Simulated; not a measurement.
# H4PtNa2, PBE: a self-consistent calculation at fixed positions

Program: an electronic-structure code (development build), plane waves with its own PAW datasets. The cell matches entry 8104240 of the Crystallography Open Database, at 1.023 times its volume per atom.

## Input

Lengths are in Å, energies in eV and positions fractional. Keys for the starting density, mixing and convergence are left out.

```yaml
crystal:
  lattice:
    - [-2.655011, 2.655011, 3.425821]
    - [2.655011, -2.655011, 3.425821]
    - [2.655011, 2.655011, -3.425821]
  atoms:
    - { symbol: H, position: [0.214, 0.214, 0.428] }
    - { symbol: H, position: [0.214, 0.786, 0.0] }
    - { symbol: H, position: [0.786, 0.786, 0.572] }
    - { symbol: H, position: [0.786, 0.214, 0.0] }
    - { symbol: Pt, position: [0.0, 0.0, 0.0] }
    - { symbol: Na, position: [0.75, 0.25, 0.5] }
    - { symbol: Na, position: [0.25, 0.75, 0.5] }
kpoints:
  mp_grid: { grid: [4, 4, 5], shift: [0.0, 0.0, 0.5] }
magnetization:
  spin_polarized: false
scf:
  occupations: { method: methfessel_paxton, width: 0.0129 }
  lower_state_search: "off"
hamiltonian:
  pseudopotentials: { kind: paw }
  xc: pbe
basis:
  ecutwfc: 420
```

## Result

- Free energy: -15561.8524 eV per cell, -2223.1218 eV per atom (its zero depends on the PAW datasets)
- Energy extrapolated to zero smearing: -15561.8524 eV per cell
- Valence electrons: 40
- k-points at the start of the run: 27
- Spin: not polarised

Electrons near each atom are the smooth valence density's integral over a sphere (radii in Å: H 0.66, Pt 1.40, Na 1.40). The spheres may overlap, only waves up to 11 Å⁻¹ are summed, and the values aren't ionic charges.

| Atom | Electrons |
|---|---|
| H 1 | 0.73 |
| H 2 | 0.73 |
| H 3 | 0.73 |
| H 4 | 0.73 |
| Pt 5 | 17.50 |
| Na 6 | 8.24 |
| Na 7 | 8.24 |

Long-wave Fourier components of the smooth valence density, as its integral over the cell times exp(-iG·r), in electrons:

| h k l | d, Å | Re | Im |
|---|---|---|---|
| 0 1 0 | 4.197 | 14.6 | 0.00 |
| 0 1 -1 | 4.197 | 14.6 | 0.00 |
| 1 0 0 | 4.197 | 14.6 | 0.00 |
| 1 0 -1 | 4.197 | 14.6 | 0.00 |
| 0 0 1 | 3.755 | -1.35 | 0.00 |
| 1 -1 0 | 3.755 | -1.35 | 0.00 |
| 1 1 -1 | 3.426 | 1.26 | 0.00 |
| 1 -1 1 | 2.655 | 19.9 | 0.00 |
| 1 -1 -1 | 2.655 | 19.9 | 0.00 |
| 0 2 -1 | 2.531 | 21.4 | 0.00 |
| 1 1 0 | 2.531 | 21.4 | 0.00 |
| 1 1 -2 | 2.531 | 21.4 | 0.00 |
| 2 0 -1 | 2.531 | 21.4 | 0.00 |
| 1 0 1 | 2.244 | 7.14 | 0.00 |

This state isn't known to be the ground state.
